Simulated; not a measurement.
# LaB2Ir3, PBEsol: a self-consistent calculation at fixed positions

Program: an electronic-structure code (development build), plane waves with its own PAW datasets. The cell is a crystal's, with a point defect. It was generated, and needn't be a real material.

## Input

Lengths are in Å, energies in eV and positions fractional. Keys for the starting density, mixing and convergence are left out.

```yaml
crystal:
  lattice:
    - [5.687806, -0.011616, -0.018869]
    - [-2.853962, 4.928347, -0.004384]
    - [-0.010607, -0.00897, 3.192542]
  atoms:
    - { symbol: La, position: [0.000739, 0.998832, 0.006012] }
    - { symbol: B, position: [0.51248, 0.012358, 0.525629] }
    - { symbol: Ir, position: [0.506775, 0.510147, 0.500079] }
    - { symbol: Ir, position: [0.025769, 0.513574, 0.489184] }
    - { symbol: B, position: [0.331279, 0.683358, 0.97819] }
    - { symbol: Ir, position: [0.656321, 0.332976, 0.994336] }
kpoints:
  mp_grid: { grid: [4, 4, 6], shift: [0.5, 0.5, 0.0] }
magnetization:
  spin_polarized: false
scf:
  occupations: { method: fermi_dirac }
  lower_state_search: "off"
hamiltonian:
  pseudopotentials: { kind: paw }
  xc: pbesol
basis:
  ecutwfc: 420
```

## Result

- Free energy: -41861.1360 eV per cell, -6976.8560 eV per atom (its zero depends on the PAW datasets)
- Energy extrapolated to zero smearing: -41861.0653 eV per cell
- Valence electrons: 68
- k-points at the start of the run: 48
- Spin: not polarised

Electrons near each atom are the smooth valence density's integral over a sphere (radii in Å: La 1.40, B 1.15, Ir 1.40). The spheres may overlap, only waves up to 11 Å⁻¹ are summed, and the values aren't ionic charges.

| Atom | Electrons |
|---|---|
| La 1 | 8.31 |
| B 2 | 2.53 |
| Ir 3 | 16.55 |
| Ir 4 | 16.38 |
| B 5 | 2.78 |
| Ir 6 | 16.93 |

Long-wave Fourier components of the smooth valence density, as its integral over the cell times exp(-iG·r), in electrons:

| h k l | d, Å | Re | Im |
|---|---|---|---|
| 1 -1 0 | 4.934 | -2.34 | -9.28 |
| 0 1 0 | 4.922 | -25.8 | -7.98 |
| 1 0 0 | 4.916 | -3.79 | 8.00 |
| 0 0 1 | 3.192 | -6.00 | -0.05 |
| 1 -2 0 | 2.848 | 12.9 | -0.08 |
| 2 -1 0 | 2.844 | -3.38 | 3.69 |
| 1 1 0 | 2.837 | 13.1 | 2.13 |
| 1 0 -1 | 2.688 | -0.80 | 8.48 |
| 0 1 -1 | 2.685 | 14.7 | -8.30 |
| 1 -1 -1 | 2.684 | -0.57 | -7.99 |
| 1 -1 1 | 2.677 | -0.16 | -7.84 |
| 0 1 1 | 2.672 | 15.0 | -7.42 |
| 1 0 1 | 2.667 | -1.31 | 6.13 |
| 2 -2 0 | 2.467 | 14.2 | 4.56 |

This state isn't known to be the ground state.
